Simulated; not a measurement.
# Ti2Mn4O8, a composed functional: a self-consistent calculation at fixed positions

Program: an electronic-structure code (development build), plane waves with its own PAW datasets. The cell is a known structure type with other elements put in, at an estimated volume. It was generated, and needn't be a real material.

## Input

Lengths are in Å, energies in eV and positions fractional. Keys for the starting density, mixing and convergence are left out.

```yaml
crystal:
  lattice:
    - [0.0, 4.22739368, 4.22739368]
    - [4.22739368, 0.0, 4.22739368]
    - [4.22739368, 4.22739368, 0.0]
  atoms:
    - { symbol: Ti, position: [0.0, 0.0, 0.0] }
    - { symbol: Ti, position: [0.25, 0.25, 0.25] }
    - { symbol: Mn, position: [0.625, 0.625, 0.625] }
    - { symbol: Mn, position: [0.125, 0.625, 0.625] }
    - { symbol: Mn, position: [0.625, 0.625, 0.125] }
    - { symbol: Mn, position: [0.625, 0.125, 0.625] }
    - { symbol: O, position: [0.389, 0.389, 0.389] }
    - { symbol: O, position: [0.417, 0.861, 0.861] }
    - { symbol: O, position: [0.389, 0.389, 0.833] }
    - { symbol: O, position: [0.861, 0.417, 0.861] }
    - { symbol: O, position: [0.833, 0.389, 0.389] }
    - { symbol: O, position: [0.861, 0.861, 0.861] }
    - { symbol: O, position: [0.389, 0.833, 0.389] }
    - { symbol: O, position: [0.861, 0.861, 0.417] }
kpoints:
  mp_grid: { grid: [4, 4, 4], shift: [0.0, 0.0, 0.0] }
magnetization:
  spin_polarized: false
scf:
  occupations: { method: fermi_dirac, width: 0.0105 }
  lower_state_search: "off"
hamiltonian:
  pseudopotentials: { kind: paw }
  xc:
    exchange: { pbe: { weight: 1.0, kappa: 0.792, mu: 0.1417 } }
    correlation: pbesol
basis:
  ecutwfc: 420
```

## Result

- Free energy: -24962.7124 eV per cell, -1783.0509 eV per atom (its zero depends on the PAW datasets)
- Energy extrapolated to zero smearing: -24962.7030 eV per cell
- Valence electrons: 132
- k-points at the start of the run: 8
- Spin: not polarised

Electrons near each atom are the smooth valence density's integral over a sphere (radii in Å: Ti 1.40, Mn 1.40, O 0.95). The spheres may overlap, only waves up to 11 Å⁻¹ are summed, and the values aren't ionic charges.

| Atom | Electrons |
|---|---|
| Ti 1 | 11.10 |
| Ti 2 | 11.10 |
| Mn 3 | 15.23 |
| Mn 4 | 15.23 |
| Mn 5 | 15.23 |
| Mn 6 | 15.23 |
| O 7 | 5.69 |
| O 8 | 5.69 |
| O 9 | 5.69 |
| O 10 | 5.69 |
| O 11 | 5.69 |
| O 12 | 5.69 |
| O 13 | 5.69 |
| O 14 | 5.69 |

Long-wave Fourier components of the smooth valence density, as its integral over the cell times exp(-iG·r), in electrons:

| h k l | d, Å | Re | Im |
|---|---|---|---|
| 0 0 1 | 4.881 | -12.6 | 12.6 |
| 0 1 0 | 4.881 | -12.6 | 12.6 |
| 1 0 0 | 4.881 | -12.6 | 12.6 |
| 1 1 1 | 4.881 | -12.6 | -12.6 |
| 0 1 -1 | 2.989 | 15.4 | 0.00 |
| 1 0 -1 | 2.989 | 15.4 | 0.00 |
| 1 1 2 | 2.989 | 15.4 | 0.00 |
| 1 2 1 | 2.989 | 15.4 | 0.00 |
| 1 -1 0 | 2.989 | 15.4 | 0.00 |
| 2 1 1 | 2.989 | 15.4 | 0.00 |
| 0 1 2 | 2.549 | 18.5 | 18.5 |
| 0 2 1 | 2.549 | 18.5 | 18.5 |
| 1 0 2 | 2.549 | 18.5 | 18.5 |
| 1 1 -1 | 2.549 | 18.5 | -18.5 |

This state isn't known to be the ground state.
